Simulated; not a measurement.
# GeBaP2N8, a composed functional: a self-consistent calculation at fixed positions

Program: an electronic-structure code (development build), plane waves with its own PAW datasets. The cell is a known structure type with other elements put in, then strained and with its atoms displaced. It was generated, and needn't be a real material.

## Input

Lengths are in Å, energies in eV and positions fractional. Keys for the starting density, mixing and convergence are left out.

```yaml
crystal:
  lattice:
    - [4.0725, 2.619114, -0.062104]
    - [4.136779, -2.72001, -0.004954]
    - [0.751141, 0.078101, -7.853577]
  atoms:
    - { symbol: Ge, position: [0.011588, 0.987068, 0.990649] }
    - { symbol: Ba, position: [0.992692, 0.003476, 0.486083] }
    - { symbol: P, position: [0.381539, 0.380972, 0.803962] }
    - { symbol: P, position: [0.622024, 0.647313, 0.189789] }
    - { symbol: "N", position: [0.210211, 0.242124, 0.985507] }
    - { symbol: "N", position: [0.789934, 0.801467, 0.026313] }
    - { symbol: "N", position: [0.316218, 0.354308, 0.61658] }
    - { symbol: "N", position: [0.692101, 0.687593, 0.367387] }
    - { symbol: "N", position: [0.726404, 0.235721, 0.828721] }
    - { symbol: "N", position: [0.73771, 0.278049, 0.179695] }
    - { symbol: "N", position: [0.241559, 0.802527, 0.182317] }
    - { symbol: "N", position: [0.266574, 0.718778, 0.818023] }
kpoints:
  mp_grid: { grid: [4, 4, 3], shift: [0.5, 0.5, 0.0] }
magnetization:
  spin_polarized: false
scf:
  occupations: { method: fermi_dirac, width: 0.132 }
  lower_state_search: "off"
hamiltonian:
  pseudopotentials: { kind: paw }
  xc: { exchange: r2scan, correlation: pbesol }
basis:
  ecutwfc: 500
```

## Result

- Free energy: -14883.4835 eV per cell, -1240.2903 eV per atom (its zero depends on the PAW datasets)
- Energy extrapolated to zero smearing: -14883.2288 eV per cell
- Valence electrons: 74
- k-points at the start of the run: 24
- Spin: not polarised

Electrons near each atom are the smooth valence density's integral over a sphere (radii in Å: Ge 1.40, Ba 1.40, P 1.39, N 1.02). The spheres may overlap, only waves up to 11 Å⁻¹ are summed, and the values aren't ionic charges.

| Atom | Electrons |
|---|---|
| Ge 1 | 14.82 |
| Ba 2 | 7.35 |
| P 3 | 8.14 |
| P 4 | 7.49 |
| N 5 | 4.74 |
| N 6 | 5.04 |
| N 7 | 4.87 |
| N 8 | 4.98 |
| N 9 | 5.06 |
| N 10 | 4.80 |
| N 11 | 4.95 |
| N 12 | 5.08 |

Long-wave Fourier components of the smooth valence density, as its integral over the cell times exp(-iG·r), in electrons:

| h k l | d, Å | Re | Im |
|---|---|---|---|
| 0 0 1 | 7.846 | 18.5 | -0.71 |
| 0 1 0 | 4.522 | 10.7 | 1.33 |
| 1 0 0 | 4.414 | 10.5 | -0.47 |
| 1 1 0 | 4.082 | 20.0 | 1.88 |
| 0 1 1 | 3.985 | 18.2 | -1.41 |
| 1 0 1 | 3.975 | 17.8 | -1.33 |
| 0 0 2 | 3.923 | 9.51 | 1.76 |
| 0 1 -1 | 3.854 | 0.01 | 2.21 |
| 1 1 1 | 3.785 | -1.85 | 1.86 |
| 1 0 -1 | 3.730 | -1.02 | 0.32 |
| 1 1 -1 | 3.476 | 18.6 | -1.53 |
| 1 0 2 | 3.047 | 13.5 | 0.43 |
| 0 1 2 | 3.022 | 12.8 | 0.87 |
| 1 1 2 | 2.987 | 0.76 | 3.28 |

This state isn't known to be the ground state.
